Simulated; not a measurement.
# PdSnHf, a composed functional: a self-consistent calculation at fixed positions

Program: an electronic-structure code (development build), plane waves with its own PAW datasets. The cell is a known structure type with other elements put in, at an estimated volume. It was generated, and needn't be a real material.

## Input

Lengths are in Å, energies in eV and positions fractional. Keys for the starting density, mixing and convergence are left out.

```yaml
crystal:
  lattice:
    - [0.0, 3.15171, 3.15171]
    - [3.15171, 0.0, 3.15171]
    - [3.15171, 3.15171, 0.0]
  atoms:
    - { symbol: Pd, position: [0.5, 0.5, 0.5] }
    - { symbol: Sn, position: [0.0, 0.0, 0.0] }
    - { symbol: Hf, position: [0.25, 0.25, 0.25] }
kpoints:
  mp_grid: { grid: [5, 5, 5], shift: [0.0, 0.0, 0.0] }
magnetization:
  spin_polarized: false
scf:
  occupations: { method: fermi_dirac }
  lower_state_search: "off"
hamiltonian:
  pseudopotentials: { kind: paw }
  xc: { exchange: b88, correlation: lda }
basis:
  ecutwfc: 420
```

## Result

- Free energy: -28983.9889 eV per cell, -9661.3296 eV per atom (its zero depends on the PAW datasets)
- Energy extrapolated to zero smearing: -28983.9620 eV per cell
- Valence electrons: 58
- k-points at the start of the run: 10
- Spin: not polarised

Electrons near each atom are the smooth valence density's integral over a sphere (radii in Å: Pd 1.40, Sn 1.40, Hf 1.40). The spheres may overlap, only waves up to 11 Å⁻¹ are summed, and the values aren't ionic charges.

| Atom | Electrons |
|---|---|
| Pd 1 | 17.45 |
| Sn 2 | 12.63 |
| Hf 3 | 24.24 |

Long-wave Fourier components of the smooth valence density, as its integral over the cell times exp(-iG·r), in electrons:

| h k l | d, Å | Re | Im |
|---|---|---|---|
| 0 0 1 | 3.639 | -3.80 | -19.4 |
| 0 1 0 | 3.639 | -3.80 | -19.4 |
| 1 0 0 | 3.639 | -3.80 | -19.4 |
| 1 1 1 | 3.639 | -3.80 | 19.4 |
| 0 1 1 | 3.152 | 2.72 | 0.00 |
| 1 0 1 | 3.152 | 2.72 | 0.00 |
| 1 1 0 | 3.152 | 2.72 | 0.00 |
| 0 1 -1 | 2.229 | 28.3 | 0.00 |
| 1 0 -1 | 2.229 | 28.3 | 0.00 |
| 1 1 2 | 2.229 | 28.3 | 0.00 |
| 1 -1 0 | 2.229 | 28.3 | 0.00 |
| 1 2 1 | 2.229 | 28.3 | 0.00 |
| 2 1 1 | 2.229 | 28.3 | 0.00 |
| 0 1 2 | 1.901 | -1.99 | 11.4 |

This state isn't known to be the ground state.
